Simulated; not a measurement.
# BZnOs3Er, a composed functional: a self-consistent calculation at fixed positions

Program: an electronic-structure code (development build), plane waves with its own PAW datasets. The cell is a crystal's, with a point defect. It was generated, and needn't be a real material.

## Input

Lengths are in Å, energies in eV and positions fractional. Keys for the starting density, mixing and convergence are left out.

```yaml
crystal:
  lattice:
    - [2.757044, 4.788155, 0.002062]
    - [-2.771905, 4.796734, 0.005107]
    - [-0.00168, 0.002284, 3.048739]
  atoms:
    - { symbol: B, position: [0.335224, 0.344503, 0.001564] }
    - { symbol: Zn, position: [0.665529, 0.659597, 0.977399] }
    - { symbol: Os, position: [0.507809, 0.501009, 0.471215], spin: 2.0 }
    - { symbol: Os, position: [0.495782, 0.992135, 0.500234], spin: 2.0 }
    - { symbol: Os, position: [0.978739, 0.499502, 0.461527], spin: -2.0 }
    - { symbol: Er, position: [0.983424, 0.004351, 0.994267], spin: -3.0 }
kpoints:
  mp_grid: { grid: [2, 2, 4], shift: [0, 0, 0] }
magnetization:
  spin_polarized: true
scf:
  occupations: { method: fermi_dirac, width: 0.0153 }
hamiltonian:
  pseudopotentials: { kind: paw }
  xc:
    exchange: pbe
    correlation: pbe
    exx: { coeff: 0.421, omega: 0.146 }
basis:
  ecutwfc: 420
```

## Result

- Free energy: -49718.8946 eV per cell, -8286.4824 eV per atom (its zero depends on the PAW datasets)
- Energy extrapolated to zero smearing: -49718.8946 eV per cell
- Valence electrons: 85
- k-points at the start of the run: 12
- Spin: collinear
- Total spin moment of the cell: about -2.0 μB

Electrons near each atom are the smooth valence density's integral over a sphere (radii in Å: B 1.15, Zn 1.40, Os 1.40, Er 1.40). The spheres may overlap, only waves up to 11 Å⁻¹ are summed, and the values aren't ionic charges. The spin moments are the program's own, from other spheres that don't overlap.

| Atom | Electrons | Spin moment, μB |
|---|---|---|
| B 1 | 3.11 | -0.02 |
| Zn 2 | 14.30 | 0.00 |
| Os 3 | 15.57 | 0.33 |
| Os 4 | 15.38 | 0.26 |
| Os 5 | 15.52 | 0.30 |
| Er 6 | 19.86 | -3.10 |

Long-wave Fourier components of the smooth valence density, as its integral over the cell times exp(-iG·r), in electrons:

| h k l | d, Å | Re | Im |
|---|---|---|---|
| 0 1 0 | 4.796 | -1.36 | 7.01 |
| 1 1 0 | 4.792 | -0.14 | -9.19 |
| 1 0 0 | 4.783 | -1.10 | 10.8 |
| 0 0 1 | 3.049 | -3.01 | -2.18 |
| 1 2 0 | 2.770 | 14.2 | 1.89 |
| 1 -1 0 | 2.764 | 14.2 | 0.29 |
| 2 1 0 | 2.763 | 14.3 | 2.26 |
| 0 1 1 | 2.575 | 14.5 | 7.93 |
| 1 1 1 | 2.574 | 16.9 | -2.45 |
| 1 0 -1 | 2.571 | 16.8 | 6.37 |
| 0 1 -1 | 2.571 | 16.3 | 1.70 |
| 1 0 1 | 2.571 | 15.4 | 5.30 |
| 1 1 -1 | 2.571 | 15.6 | -3.25 |
| 0 2 0 | 2.398 | 29.1 | -5.91 |

This state isn't known to be the ground state. An open f shell has many self-consistent states, and a run often ends in a higher one.
